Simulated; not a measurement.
# SeHo, PBE: a self-consistent calculation at fixed positions

Program: an electronic-structure code (development build), plane waves with its own PAW datasets. The cell is a known structure type with other elements put in, then strained and with its atoms displaced. It was generated, and needn't be a real material.

## Input

Lengths are in Å, energies in eV and positions fractional. Keys for the starting density, mixing and convergence are left out.

```yaml
crystal:
  lattice:
    - [0.025964, 2.933244, 2.874277]
    - [2.937835, 0.001982, 2.898259]
    - [2.915292, 2.934683, 0.024525]
  atoms:
    - { symbol: Se, position: [0.54431, 0.460587, 0.505809] }
    - { symbol: Ho, position: [0.997792, 0.042331, 0.978784] }
kpoints:
  mp_grid: { grid: [5, 5, 5], shift: [0.5, 0.0, 0.0] }
magnetization:
  spin_polarized: false
scf:
  occupations: { method: fermi_dirac }
  lower_state_search: "off"
hamiltonian:
  pseudopotentials: { kind: paw }
  xc: pbe
basis:
  ecutwfc: 420
```

## Result

- Free energy: -16789.9234 eV per cell, -8394.9617 eV per atom (its zero depends on the PAW datasets)
- Energy extrapolated to zero smearing: -16789.5865 eV per cell
- Valence electrons: 37
- k-points at the start of the run: 63
- Spin: not polarised

Electrons near each atom are the smooth valence density's integral over a sphere (radii in Å: Se 1.40, Ho 1.40). The spheres may overlap, only waves up to 11 Å⁻¹ are summed, and the values aren't ionic charges.

| Atom | Electrons |
|---|---|
| Se 1 | 15.22 |
| Ho 2 | 19.01 |

Long-wave Fourier components of the smooth valence density, as its integral over the cell times exp(-iG·r), in electrons:

| h k l | d, Å | Re | Im |
|---|---|---|---|
| 1 1 1 | 3.377 | 2.82 | -0.95 |
| 0 1 0 | 3.373 | 2.75 | -6.77 |
| 0 0 1 | 3.338 | 2.76 | 2.37 |
| 1 0 0 | 3.336 | 3.34 | 3.43 |
| 1 0 1 | 2.933 | 23.5 | -1.38 |
| 0 1 1 | 2.913 | 23.7 | 0.49 |
| 1 1 0 | 2.874 | 23.4 | -3.62 |
| 1 1 2 | 2.068 | 17.8 | -0.69 |
| 1 -1 0 | 2.066 | 16.4 | -1.32 |
| 1 2 1 | 2.063 | 17.0 | -2.24 |
| 2 1 1 | 2.053 | 17.2 | -3.72 |
| 0 1 -1 | 2.053 | 16.6 | -1.56 |
| 1 0 -1 | 2.029 | 17.2 | -3.03 |
| 2 1 2 | 1.768 | 1.76 | 2.73 |

This state isn't known to be the ground state.
